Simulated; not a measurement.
# InAg2Ce, PBE: a self-consistent calculation at fixed positions

Program: an electronic-structure code (development build), plane waves with its own PAW datasets. The cell matches entry 1509773 of the Crystallography Open Database, at 1.002 times its volume per atom.

## Input

Lengths are in Å, energies in eV and positions fractional. Keys for the starting density, mixing and convergence are left out.

```yaml
crystal:
  lattice:
    - [0.0, 3.556877, 3.556877]
    - [3.556877, 0.0, 3.556877]
    - [3.556877, 3.556877, 0.0]
  atoms:
    - { symbol: In, position: [0.5, 0.5, 0.5] }
    - { symbol: Ag, position: [0.25, 0.25, 0.25] }
    - { symbol: Ag, position: [0.75, 0.75, 0.75] }
    - { symbol: Ce, position: [0.0, 0.0, 0.0] }
kpoints:
  mp_grid: { grid: [5, 5, 5], shift: [0.0, 0.0, 0.0] }
magnetization:
  spin_polarized: false
scf:
  occupations: { method: fermi_dirac }
  lower_state_search: "off"
hamiltonian:
  pseudopotentials: { kind: paw }
  xc: pbe
basis:
  ecutwfc: 420
```

## Result

- Free energy: -27355.7423 eV per cell, -6838.9356 eV per atom (its zero depends on the PAW datasets)
- Energy extrapolated to zero smearing: -27355.6255 eV per cell
- Valence electrons: 63
- k-points at the start of the run: 10
- Spin: not polarised

Electrons near each atom are the smooth valence density's integral over a sphere (radii in Å: In 1.40, Ag 1.40, Ce 1.40). The spheres may overlap, only waves up to 11 Å⁻¹ are summed, and the values aren't ionic charges.

| Atom | Electrons |
|---|---|
| In 1 | 11.44 |
| Ag 2 | 18.10 |
| Ag 3 | 18.10 |
| Ce 4 | 9.33 |

Long-wave Fourier components of the smooth valence density, as its integral over the cell times exp(-iG·r), in electrons:

| h k l | d, Å | Re | Im |
|---|---|---|---|
| 0 1 0 | 4.107 | -2.58 | 0.00 |
| 1 0 0 | 4.107 | -2.58 | 0.00 |
| 1 1 1 | 4.107 | -2.58 | 0.00 |
| 0 0 1 | 4.107 | -2.58 | 0.00 |
| 1 1 0 | 3.557 | -13.7 | 0.00 |
| 0 1 1 | 3.557 | -13.7 | 0.00 |
| 1 0 1 | 3.557 | -13.7 | 0.00 |
| 1 -1 0 | 2.515 | 31.2 | 0.00 |
| 0 1 -1 | 2.515 | 31.2 | 0.00 |
| 1 0 -1 | 2.515 | 31.2 | 0.00 |
| 1 2 1 | 2.515 | 31.2 | 0.00 |
| 2 1 1 | 2.515 | 31.2 | 0.00 |
| 1 1 2 | 2.515 | 31.2 | 0.00 |
| 0 2 1 | 2.145 | -3.17 | 0.00 |

This state isn't known to be the ground state.
